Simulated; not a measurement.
# F6K2Co2, r2SCAN +U: a self-consistent calculation at fixed positions

Program: an electronic-structure code (development build), plane waves with its own PAW datasets. The cell is a known structure type with other elements put in, at an estimated volume. It was generated, and needn't be a real material.

## Input

Lengths are in Å, energies in eV and positions fractional. Keys for the starting density, mixing and convergence are left out.

```yaml
crystal:
  lattice:
    - [-0.373824, 5.802676, 0.0]
    - [5.805985, 0.0, 0.0]
    - [2.71608, 2.901338, -4.272691]
  atoms:
    - { symbol: F, position: [0.202, 0.239, 0.0] }
    - { symbol: F, position: [0.798, 0.761, 0.0] }
    - { symbol: F, position: [0.7305, 0.2305, 0.539] }
    - { symbol: F, position: [0.2695, 0.7695, 0.461] }
    - { symbol: F, position: [0.72, 0.278, 0.0] }
    - { symbol: F, position: [0.28, 0.722, 0.0] }
    - { symbol: K, position: [0.0, 0.5, 0.0] }
    - { symbol: Co, position: [0.2516, 0.2516, 0.4968], spin: 3.0 }
    - { symbol: Co, position: [0.7484, 0.7484, 0.5032], spin: -3.0 }
    - { symbol: K, position: [0.5, 0.0, 0.0] }
kpoints:
  mp_grid: { grid: [4, 4, 4], shift: [0.5, 0.5, 0.0] }
magnetization:
  spin_polarized: true
scf:
  occupations: { method: fermi_dirac, width: 0.0663 }
hamiltonian:
  pseudopotentials: { kind: paw }
  xc: r2scan
  hubbard:
    projectors: all-electron-ortho-atomic
    sites: [{ species: Co, l: d, u_eff: 6.55 }]
basis:
  ecutwfc: 500
```

## Result

- Free energy: -18194.3403 eV per cell, -1819.4340 eV per atom (its zero depends on the PAW datasets)
- Energy extrapolated to zero smearing: -18194.3313 eV per cell
- Valence electrons: 94
- k-points at the start of the run: 32 (the crystal's symmetry wasn't imposed)
- Spin: collinear
- Total spin moment of the cell: about 0.2 μB

Electrons near each atom are the smooth valence density's integral over a sphere (radii in Å: F 0.96, K 1.40, Co 1.39). The spheres may overlap, only waves up to 11 Å⁻¹ are summed, and the values aren't ionic charges. The spin moments are the program's own, from other spheres that don't overlap.

| Atom | Electrons | Spin moment, μB |
|---|---|---|
| F 1 | 6.73 | 0.00 |
| F 2 | 6.73 | 0.00 |
| F 3 | 6.72 | 0.00 |
| F 4 | 6.72 | 0.00 |
| F 5 | 6.75 | 0.09 |
| F 6 | 6.75 | 0.09 |
| K 7 | 8.95 | 0.02 |
| Co 8 | 15.07 | 2.97 |
| Co 9 | 15.07 | -2.97 |
| K 10 | 9.01 | 0.03 |

Long-wave Fourier components of the smooth valence density, as the integral over the cell of the density times exp(-iG·r), in electrons:

| h k l | d, Å | Re | Im |
|---|---|---|---|
| 1 0 0 | 4.801 | -0.44 | 0.00 |
| 1 0 1 | 4.801 | -0.44 | 0.00 |
| 0 1 0 | 4.796 | -0.07 | 0.00 |
| 0 1 1 | 4.796 | -0.07 | 0.00 |
| 0 0 1 | 4.273 | -1.33 | 0.00 |
| 1 -1 0 | 4.239 | 2.25 | 0.00 |
| 1 1 1 | 3.974 | 2.73 | 0.00 |
| 1 -1 1 | 3.009 | -23.6 | 0.00 |
| 1 -1 -1 | 3.009 | -23.6 | 0.00 |
| 1 1 0 | 2.910 | -22.8 | 0.00 |
| 1 1 2 | 2.910 | -22.8 | 0.00 |
| 2 0 1 | 2.901 | 25.9 | 0.00 |
| 0 2 1 | 2.897 | 24.0 | 0.00 |
| 1 0 2 | 2.557 | 5.34 | 0.00 |

This state isn't known to be the ground state.
